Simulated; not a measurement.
# AgCrSe2, PBE0: a self-consistent calculation at fixed positions

Program: an electronic-structure code (development build), plane waves with its own PAW datasets. The cell is a known structure type with other elements put in, then strained and with its atoms displaced. It was generated, and needn't be a real material.

## Input

Lengths are in Å, energies in eV and positions fractional. Keys for the starting density, mixing and convergence are left out.

```yaml
crystal:
  lattice:
    - [1.827981, 3.159716, -0.002029]
    - [-1.818607, 3.154304, 0.000142]
    - [-0.007363, -2.106801, 7.124456]
  atoms:
    - { symbol: Ag, position: [0.124488, 0.180124, 0.511506] }
    - { symbol: Cr, position: [0.030345, 0.013973, 0.983171], spin: 3.0 }
    - { symbol: Se, position: [0.304083, 0.273476, 0.833759] }
    - { symbol: Se, position: [0.749413, 0.716848, 0.24849] }
kpoints:
  mp_grid: { grid: [4, 4, 2], shift: [0, 0, 0] }
magnetization:
  spin_polarized: true
scf:
  occupations: { method: fermi_dirac }
hamiltonian:
  pseudopotentials: { kind: paw }
  xc: pbe0
basis:
  ecutwfc: 420
```

## Result

The hybrid ran on the mesh above. Its free energy and density were then corrected to a 6×6×3 mesh, by adding the change that a PBE run showed between the two meshes.

- Free energy: -21912.2125 eV per cell, -5478.0531 eV per atom (its zero depends on the PAW datasets)
- Valence electrons: 65
- k-points at the start of the run: 20
- Spin: collinear
- Total spin moment of the cell: about 3.0 μB

Electrons near each atom are the smooth valence density's integral over a sphere (radii in Å: Ag 1.40, Cr 1.40, Se 1.40). The spheres may overlap, only waves up to 11 Å⁻¹ are summed, and the values aren't ionic charges. The spin moments are the program's own, from other spheres that don't overlap.

| Atom | Electrons | Spin moment, μB |
|---|---|---|
| Ag 1 | 18.11 | -0.02 |
| Cr 2 | 13.32 | 2.88 |
| Se 3 | 15.51 | -0.10 |
| Se 4 | 15.00 | -0.19 |

Long-wave Fourier components of the smooth valence density, as its integral over the cell times exp(-iG·r), in electrons:

| h k l | d, Å | Re | Im |
|---|---|---|---|
| 0 0 1 | 7.124 | 2.84 | 0.55 |
| 0 0 2 | 3.562 | 5.92 | 10.3 |
| 1 0 0 | 3.127 | 14.8 | -10.4 |
| 1 1 -1 | 3.123 | 14.1 | 9.18 |
| 0 1 0 | 3.120 | 11.1 | -12.8 |
| 1 0 -1 | 3.033 | -22.5 | 3.54 |
| 1 1 0 | 3.027 | -15.7 | -11.7 |
| 0 1 -1 | 3.024 | -18.0 | 3.03 |
| 1 0 1 | 2.720 | 17.7 | 0.53 |
| 1 1 -2 | 2.719 | 23.9 | -8.27 |
| 0 1 1 | 2.717 | 22.4 | 6.97 |
| 1 0 -2 | 2.544 | 10.0 | -12.2 |
| 1 1 1 | 2.539 | 2.30 | 13.0 |
| 0 1 -2 | 2.537 | 8.18 | -15.2 |

This state isn't known to be the ground state.
